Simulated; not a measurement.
# Hg2Br4Rb2, r2SCAN: a self-consistent calculation at fixed positions

Program: an electronic-structure code (development build), plane waves with its own PAW datasets. The cell is a known structure type with other elements put in, at an estimated volume. It was generated, and needn't be a real material.

## Input

Lengths are in Å, energies in eV and positions fractional. Keys for the starting density, mixing and convergence are left out.

```yaml
crystal:
  lattice:
    - [5.924298, 0.0, 0.0]
    - [2.962149, -7.448751, 0.0]
    - [0.0, 0.0, -6.729903]
  atoms:
    - { symbol: Hg, position: [0.0, 0.0, 0.75] }
    - { symbol: Hg, position: [0.0, 0.0, 0.25] }
    - { symbol: Br, position: [0.104, 0.792, 0.0] }
    - { symbol: Br, position: [0.896, 0.208, 0.5] }
    - { symbol: Br, position: [0.896, 0.208, 0.0] }
    - { symbol: Br, position: [0.104, 0.792, 0.5] }
    - { symbol: Rb, position: [0.308, 0.384, 0.75] }
    - { symbol: Rb, position: [0.692, 0.616, 0.25] }
kpoints:
  mp_grid: { grid: [3, 3, 3], shift: [0.0, 0.0, 0.0] }
magnetization:
  spin_polarized: false
scf:
  occupations: { method: tetrahedron }
  lower_state_search: "off"
hamiltonian:
  pseudopotentials: { kind: paw }
  xc: r2scan
basis:
  ecutwfc: 500
```

## Result

- Free energy: -45377.4740 eV per cell, -5672.1842 eV per atom (its zero depends on the PAW datasets)
- Valence electrons: 86
- k-points at the start of the run: 8
- Spin: not polarised

Electrons near each atom are the smooth valence density's integral over a sphere (radii in Å: Hg 1.40, Br 1.40, Rb 1.40). The spheres may overlap, only waves up to 11 Å⁻¹ are summed, and the values aren't ionic charges.

| Atom | Electrons |
|---|---|
| Hg 1 | 19.36 |
| Hg 2 | 19.36 |
| Br 3 | 6.62 |
| Br 4 | 6.62 |
| Br 5 | 6.62 |
| Br 6 | 6.62 |
| Rb 7 | 7.45 |
| Rb 8 | 7.45 |

Long-wave Fourier components of the smooth valence density, as its integral over the cell times exp(-iG·r), in electrons:

| h k l | d, Å | Re | Im |
|---|---|---|---|
| 0 1 0 | 7.449 | 31.6 | 0.00 |
| 1 0 0 | 5.505 | 46.4 | 0.00 |
| 1 1 0 | 5.505 | 46.4 | 0.00 |
| 0 1 1 | 4.994 | 8.52 | 0.00 |
| 0 1 -1 | 4.994 | -8.52 | 0.00 |
| 1 0 1 | 4.261 | 10.8 | 0.00 |
| 1 0 -1 | 4.261 | -10.8 | 0.00 |
| 1 1 1 | 4.261 | -10.8 | 0.00 |
| 1 1 -1 | 4.261 | 10.8 | 0.00 |
| 1 2 0 | 3.806 | 32.4 | 0.00 |
| 1 -1 0 | 3.806 | 32.4 | 0.00 |
| 0 2 0 | 3.724 | 16.4 | 0.00 |
| 0 0 2 | 3.365 | -22.9 | 0.00 |
| 1 2 1 | 3.313 | 4.35 | 0.00 |

This state isn't known to be the ground state.
